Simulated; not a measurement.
# Au2In4, PBE: a self-consistent calculation at fixed positions

Program: an electronic-structure code (development build), plane waves with its own PAW datasets. The cell is strained, with displaced atoms. It was generated, and needn't be a real material.

## Input

Lengths are in Å, energies in eV and positions fractional. Keys for the starting density, mixing and convergence are left out.

```yaml
crystal:
  lattice:
    - [-3.168983, 6.612935, 3.294427]
    - [3.242485, 0.00601, 3.35591]
    - [3.174352, 3.27208, 0.074143]
  atoms:
    - { symbol: Au, position: [0.996737, 0.995203, 0.006967] }
    - { symbol: Au, position: [0.488758, 0.490041, 0.02197] }
    - { symbol: In, position: [0.117087, 0.381318, 0.256162] }
    - { symbol: In, position: [0.608662, 0.879919, 0.246214] }
    - { symbol: In, position: [0.37643, 0.088886, 0.773767] }
    - { symbol: In, position: [0.868946, 0.618177, 0.776687] }
kpoints:
  mp_grid: { grid: [3, 5, 5], shift: [0.5, 0.5, 0.5] }
magnetization:
  spin_polarized: false
scf:
  occupations: { method: gaussian, width: 0.0849 }
  lower_state_search: "off"
hamiltonian:
  pseudopotentials: { kind: paw }
  xc: pbe
basis:
  ecutwfc: 420
```

## Result

- Free energy: -48691.2047 eV per cell, -8115.2008 eV per atom (its zero depends on the PAW datasets)
- Energy extrapolated to zero smearing: -48691.2020 eV per cell
- Valence electrons: 90
- k-points at the start of the run: 38
- Spin: not polarised

Electrons near each atom are the smooth valence density's integral over a sphere (radii in Å: Au 1.40, In 1.40). The spheres may overlap, only waves up to 11 Å⁻¹ are summed, and the values aren't ionic charges.

| Atom | Electrons |
|---|---|
| Au 1 | 17.96 |
| Au 2 | 18.01 |
| In 3 | 11.49 |
| In 4 | 11.48 |
| In 5 | 11.51 |
| In 6 | 11.47 |

Long-wave Fourier components of the smooth valence density, as its integral over the cell times exp(-iG·r), in electrons:

| h k l | d, Å | Re | Im |
|---|---|---|---|
| 1 0 0 | 7.501 | -0.75 | -0.96 |
| 0 1 0 | 3.993 | 1.00 | 0.95 |
| 1 0 1 | 3.918 | -0.98 | 1.16 |
| 0 1 1 | 3.896 | -0.75 | 2.65 |
| 1 1 1 | 3.808 | 27.1 | 0.04 |
| 1 -1 0 | 3.800 | 23.7 | 0.11 |
| 2 0 0 | 3.751 | 29.6 | 2.71 |
| 0 0 1 | 3.694 | 29.9 | -2.69 |
| 1 1 0 | 3.302 | -7.21 | -0.77 |
| 2 0 1 | 3.287 | -6.92 | -0.24 |
| 1 -1 -1 | 3.189 | -6.99 | -0.27 |
| 2 1 1 | 3.049 | 0.48 | -1.88 |
| 2 -1 0 | 2.997 | 2.27 | 0.10 |
| 1 0 -1 | 2.924 | 0.44 | -1.20 |

This state isn't known to be the ground state.
